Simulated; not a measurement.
# Fe7Ru7, PBE: a self-consistent calculation at fixed positions

Program: an electronic-structure code (development build), plane waves with its own PAW datasets. The cell is a slab in vacuum. It was generated, and needn't be a real material.

## Input

Lengths are in Å, energies in eV and positions fractional. Keys for the starting density, mixing and convergence are left out.

```yaml
crystal:
  lattice:
    - [3.302068, 0.0, 0.0]
    - [0.206581, 3.409807, 0.0]
    - [0.0, 0.0, 31.42610146]
  atoms:
    - { symbol: Fe, position: [0.244998, 0.748541, 0.27162688] }
    - { symbol: Fe, position: [0.771754, 0.208429, 0.34670482] }
    - { symbol: Fe, position: [0.322064, 0.708303, 0.42009674] }
    - { symbol: Fe, position: [0.829592, 0.16846, 0.49835187] }
    - { symbol: Fe, position: [0.428022, 0.649721, 0.57675314] }
    - { symbol: Fe, position: [0.903095, 0.157947, 0.65179499] }
    - { symbol: Fe, position: [0.452287, 0.590578, 0.7295242] }
    - { symbol: Ru, position: [0.752321, 0.243596, 0.2704758] }
    - { symbol: Ru, position: [0.301783, 0.737996, 0.347643] }
    - { symbol: Ru, position: [0.818594, 0.172476, 0.42186756] }
    - { symbol: Ru, position: [0.362127, 0.649425, 0.49409397] }
    - { symbol: Ru, position: [0.891403, 0.15789, 0.57396205] }
    - { symbol: Ru, position: [0.402199, 0.598133, 0.6525275] }
    - { symbol: Ru, position: [0.958824, 0.141333, 0.72842725] }
kpoints:
  mp_grid: { grid: [6, 5, 1], shift: [0.5, 0.5, 0.0] }
magnetization:
  spin_polarized: false
scf:
  occupations: { method: fermi_dirac }
  lower_state_search: "off"
hamiltonian:
  pseudopotentials: { kind: paw }
  xc: pbe
efield:
  axis: 3
  dipole_correction: true
  amplitude: 0.262
basis:
  ecutwfc: 420
```

## Result

- Free energy: -72497.6168 eV per cell, -5178.4012 eV per atom (its zero depends on the PAW datasets)
- Energy extrapolated to zero smearing: -72497.1986 eV per cell
- Valence electrons: 224
- k-points at the start of the run: 15
- Spin: not polarised

Electrons near each atom are the smooth valence density's integral over a sphere (radii in Å: Fe 1.40, Ru 1.40). The spheres may overlap, only waves up to 11 Å⁻¹ are summed, and the values aren't ionic charges.

| Atom | Electrons |
|---|---|
| Fe 1 | 16.09 |
| Fe 2 | 16.40 |
| Fe 3 | 16.53 |
| Fe 4 | 16.38 |
| Fe 5 | 16.27 |
| Fe 6 | 16.40 |
| Fe 7 | 16.15 |
| Ru 8 | 15.24 |
| Ru 9 | 15.48 |
| Ru 10 | 15.45 |
| Ru 11 | 15.39 |
| Ru 12 | 15.40 |
| Ru 13 | 15.45 |
| Ru 14 | 15.27 |

Long-wave Fourier components of the smooth valence density, as its integral over the cell times exp(-iG·r), in electrons:

| h k l | d, Å | Re | Im |
|---|---|---|---|
| 0 0 1 | 31.426 | -133 | -1.51 |
| 0 0 2 | 15.713 | -15.1 | 2.22 |
| 0 0 3 | 10.475 | 45.3 | -2.04 |
| 0 0 4 | 7.856 | 13.6 | 1.43 |
| 0 0 5 | 6.285 | -25.0 | -0.92 |
| 0 0 6 | 5.238 | -17.4 | 0.80 |
| 0 0 7 | 4.489 | 18.9 | -0.95 |
| 0 0 8 | 3.928 | 21.2 | 1.31 |
| 0 0 9 | 3.492 | -17.9 | -2.31 |
| 0 1 0 | 3.410 | -2.79 | -4.16 |
| 0 1 1 | 3.390 | 6.44 | -6.67 |
| 0 1 -1 | 3.390 | -6.42 | 11.2 |
| 0 1 2 | 3.332 | -2.22 | 8.60 |
| 0 1 -2 | 3.332 | 8.72 | -6.11 |

This state isn't known to be the ground state.
